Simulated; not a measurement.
# O7SrNb2Li2Fe, r2SCAN: a self-consistent calculation at fixed positions

Program: an electronic-structure code (development build), plane waves with its own PAW datasets. The cell is a crystal's, with a point defect. It was generated, and needn't be a real material.

## Input

Lengths are in Å, energies in eV and positions fractional. Keys for the starting density, mixing and convergence are left out.

```yaml
crystal:
  lattice:
    - [-2.96765, 2.967611, -0.143009]
    - [3.236048, -0.191803, 9.631167]
    - [2.87447, 2.874554, 0.05265]
  atoms:
    - { symbol: O, position: [0.338097, 0.564272, 0.728008] }
    - { symbol: O, position: [0.73944, 0.417186, 0.238361] }
    - { symbol: Sr, position: [0.977027, 0.991377, 0.060005] }
    - { symbol: O, position: [0.499119, 0.99761, 0.557488] }
    - { symbol: Nb, position: [0.406362, 0.775896, 0.596097] }
    - { symbol: Nb, position: [0.615364, 0.221276, 0.357375] }
    - { symbol: Li, position: [0.226055, 0.491956, 0.280125] }
    - { symbol: Li, position: [0.738481, 0.496192, 0.690355] }
    - { symbol: O, position: [0.149491, 0.20141, 0.426819] }
    - { symbol: O, position: [0.468526, 0.793592, 0.129839] }
    - { symbol: O, position: [0.840788, 0.796041, 0.580363] }
    - { symbol: O, position: [0.58036, 0.245803, 0.893522] }
    - { symbol: Fe, position: [0.222296, 0.322813, 0.671142] }
kpoints:
  mp_grid: { grid: [5, 2, 5], shift: [0.5, 0.5, 0.0] }
magnetization:
  spin_polarized: false
scf:
  occupations: { method: cold, width: 0.1948 }
hamiltonian:
  pseudopotentials: { kind: paw }
  xc: r2scan
basis:
  ecutwfc: 500
```

## Result

- Free energy: -21566.0885 eV per cell, -1658.9299 eV per atom (its zero depends on the PAW datasets)
- Energy extrapolated to zero smearing: -21566.1012 eV per cell
- Valence electrons: 100
- k-points at the start of the run: 25
- Spin: not polarised

Electrons near each atom are the smooth valence density's integral over a sphere (radii in Å: O 0.95, Sr 1.40, Nb 1.40, Li 1.40, Fe 1.40). The spheres may overlap, only waves up to 11 Å⁻¹ are summed, and the values aren't ionic charges.

| Atom | Electrons |
|---|---|
| O 1 | 5.67 |
| O 2 | 5.76 |
| Sr 3 | 8.03 |
| O 4 | 5.70 |
| Nb 5 | 12.01 |
| Nb 6 | 12.19 |
| Li 7 | 3.34 |
| Li 8 | 3.03 |
| O 9 | 5.89 |
| O 10 | 5.79 |
| O 11 | 5.83 |
| O 12 | 5.82 |
| Fe 13 | 16.38 |

Long-wave Fourier components of the smooth valence density, as its integral over the cell times exp(-iG·r), in electrons:

| h k l | d, Å | Re | Im |
|---|---|---|---|
| 0 1 0 | 9.514 | 1.24 | -14.2 |
| 0 2 0 | 4.757 | -21.8 | 15.1 |
| 1 -1 0 | 4.151 | 2.27 | 10.3 |
| 1 0 0 | 4.034 | -17.2 | -8.55 |
| 0 1 1 | 3.995 | -1.96 | -3.70 |
| 0 0 1 | 3.954 | -20.7 | 8.64 |
| 1 -2 0 | 3.611 | 11.3 | 4.03 |
| 0 2 1 | 3.462 | 8.87 | -6.94 |
| 1 1 0 | 3.391 | -2.20 | 1.85 |
| 0 1 -1 | 3.383 | 3.39 | 9.33 |
| 0 3 0 | 3.171 | -2.43 | 3.81 |
| 1 0 1 | 2.919 | 19.5 | 5.41 |
| 1 -3 0 | 2.918 | 1.98 | -7.82 |
| 1 -1 -1 | 2.915 | 9.73 | -14.8 |

This state isn't known to be the ground state.
